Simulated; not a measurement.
# Bi4Se3, a composed functional: a self-consistent calculation at fixed positions

Program: an electronic-structure code (development build), plane waves with its own PAW datasets. The cell is disordered. It was generated, and needn't be a real material.

## Input

Lengths are in Å, energies in eV and positions fractional. Keys for the starting density, mixing and convergence are left out.

```yaml
crystal:
  lattice:
    - [6.356163, -0.481787, -0.016165]
    - [-0.581334, 6.92096, -0.282723]
    - [0.822079, 0.092735, 5.396654]
  atoms:
    - { symbol: Bi, position: [0.910117, 0.507003, 0.235643] }
    - { symbol: Bi, position: [0.70425, 0.260196, 0.76981] }
    - { symbol: Bi, position: [0.939631, 0.784035, 0.732414] }
    - { symbol: Bi, position: [0.744885, 0.97133, 0.261159] }
    - { symbol: Se, position: [0.201838, 0.198154, 0.005938] }
    - { symbol: Se, position: [0.307393, 0.105119, 0.48231] }
    - { symbol: Se, position: [0.326316, 0.529804, 0.643498] }
kpoints:
  mp_grid: { grid: [3, 3, 4], shift: [0.0, 0.0, 0.0] }
magnetization:
  spin_polarized: false
scf:
  occupations: { method: fermi_dirac, width: 0.1344 }
  lower_state_search: "off"
hamiltonian:
  pseudopotentials: { kind: paw }
  xc: { exchange: r2scan, correlation: pbe }
basis:
  ecutwfc: 500
```

## Result

- Free energy: -66066.7784 eV per cell, -9438.1112 eV per atom (its zero depends on the PAW datasets)
- Energy extrapolated to zero smearing: -66066.6283 eV per cell
- Valence electrons: 108
- k-points at the start of the run: 19
- Spin: not polarised

Electrons near each atom are the smooth valence density's integral over a sphere (radii in Å: Bi 1.40, Se 1.40). The spheres may overlap, only waves up to 11 Å⁻¹ are summed, and the values aren't ionic charges.

| Atom | Electrons |
|---|---|
| Bi 1 | 12.67 |
| Bi 2 | 12.63 |
| Bi 3 | 12.62 |
| Bi 4 | 12.66 |
| Se 5 | 14.76 |
| Se 6 | 14.77 |
| Se 7 | 14.73 |

Long-wave Fourier components of the smooth valence density, as its integral over the cell times exp(-iG·r), in electrons:

| h k l | d, Å | Re | Im |
|---|---|---|---|
| 0 1 0 | 6.863 | 3.48 | -17.5 |
| 1 0 0 | 6.229 | 10.8 | -4.30 |
| 0 0 1 | 5.401 | -8.24 | 8.76 |
| 1 -1 0 | 5.016 | 9.57 | -8.85 |
| 1 0 1 | 4.403 | 21.2 | 1.33 |
| 1 1 0 | 4.293 | -16.3 | 13.6 |
| 0 1 -1 | 4.271 | 0.68 | 1.23 |
| 0 1 1 | 4.217 | -0.86 | -17.9 |
| 1 -1 1 | 3.926 | 8.90 | 8.30 |
| 1 0 -1 | 3.820 | 2.03 | 12.9 |
| 1 1 1 | 3.519 | -18.2 | 16.0 |
| 1 -1 -1 | 3.467 | -0.23 | -1.18 |
| 0 2 0 | 3.431 | 4.92 | -15.6 |
| 1 -2 0 | 3.224 | 18.9 | -7.89 |

This state isn't known to be the ground state.
